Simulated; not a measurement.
# Ga2CdSe4, PBE: a self-consistent calculation at fixed positions

Program: an electronic-structure code (development build), plane waves with its own PAW datasets. The cell is a known structure type with other elements put in, at an estimated volume. It was generated, and needn't be a real material.

## Input

Lengths are in Å, energies in eV and positions fractional. Keys for the starting density, mixing and convergence are left out.

```yaml
crystal:
  lattice:
    - [0.0, 5.908382, 0.0]
    - [5.908382, 0.0, 0.0]
    - [2.954191, 2.954191, -5.337252]
  atoms:
    - { symbol: Ga, position: [0.5, 0.5, 0.0] }
    - { symbol: Ga, position: [0.75, 0.25, 0.5] }
    - { symbol: Cd, position: [0.0, 0.0, 0.0] }
    - { symbol: Se, position: [0.4, 0.41, 0.72] }
    - { symbol: Se, position: [0.59, 0.12, 0.28] }
    - { symbol: Se, position: [0.88, 0.87, 0.72] }
    - { symbol: Se, position: [0.13, 0.6, 0.28] }
kpoints:
  mp_grid: { grid: [4, 4, 4], shift: [0.0, 0.0, 0.0] }
magnetization:
  spin_polarized: false
scf:
  occupations: { method: fermi_dirac, width: 0.0853 }
  lower_state_search: "off"
hamiltonian:
  pseudopotentials: { kind: paw }
  xc: pbe
basis:
  ecutwfc: 420
```

## Result

- Free energy: -37701.1745 eV per cell, -5385.8821 eV per atom (its zero depends on the PAW datasets)
- Energy extrapolated to zero smearing: -37701.1745 eV per cell
- Valence electrons: 110
- k-points at the start of the run: 14
- Spin: not polarised

Electrons near each atom are the smooth valence density's integral over a sphere (radii in Å: Ga 1.40, Cd 1.40, Se 1.40). The spheres may overlap, only waves up to 11 Å⁻¹ are summed, and the values aren't ionic charges.

| Atom | Electrons |
|---|---|
| Ga 1 | 12.05 |
| Ga 2 | 12.10 |
| Cd 3 | 18.74 |
| Se 4 | 15.05 |
| Se 5 | 15.05 |
| Se 6 | 15.05 |
| Se 7 | 15.05 |

Long-wave Fourier components of the smooth valence density, as its integral over the cell times exp(-iG·r), in electrons:

| h k l | d, Å | Re | Im |
|---|---|---|---|
| 0 0 1 | 5.337 | 6.79 | 0.00 |
| 0 1 0 | 5.169 | 2.67 | -9.77 |
| 0 1 1 | 5.169 | 2.67 | 9.77 |
| 1 0 0 | 5.169 | 2.67 | 9.77 |
| 1 0 1 | 5.169 | 2.67 | -9.77 |
| 1 1 1 | 4.178 | 16.3 | 0.00 |
| 1 -1 0 | 4.178 | 16.3 | 0.00 |
| 1 1 0 | 3.290 | 33.1 | 44.9 |
| 1 1 2 | 3.290 | 33.1 | -44.9 |
| 1 -1 1 | 3.290 | 33.1 | 44.9 |
| 1 -1 -1 | 3.290 | 33.1 | -44.9 |
| 0 1 2 | 3.048 | 8.15 | -9.62 |
| 0 1 -1 | 3.048 | 8.15 | 9.62 |
| 1 0 2 | 3.048 | 8.15 | 9.62 |

This state isn't known to be the ground state.
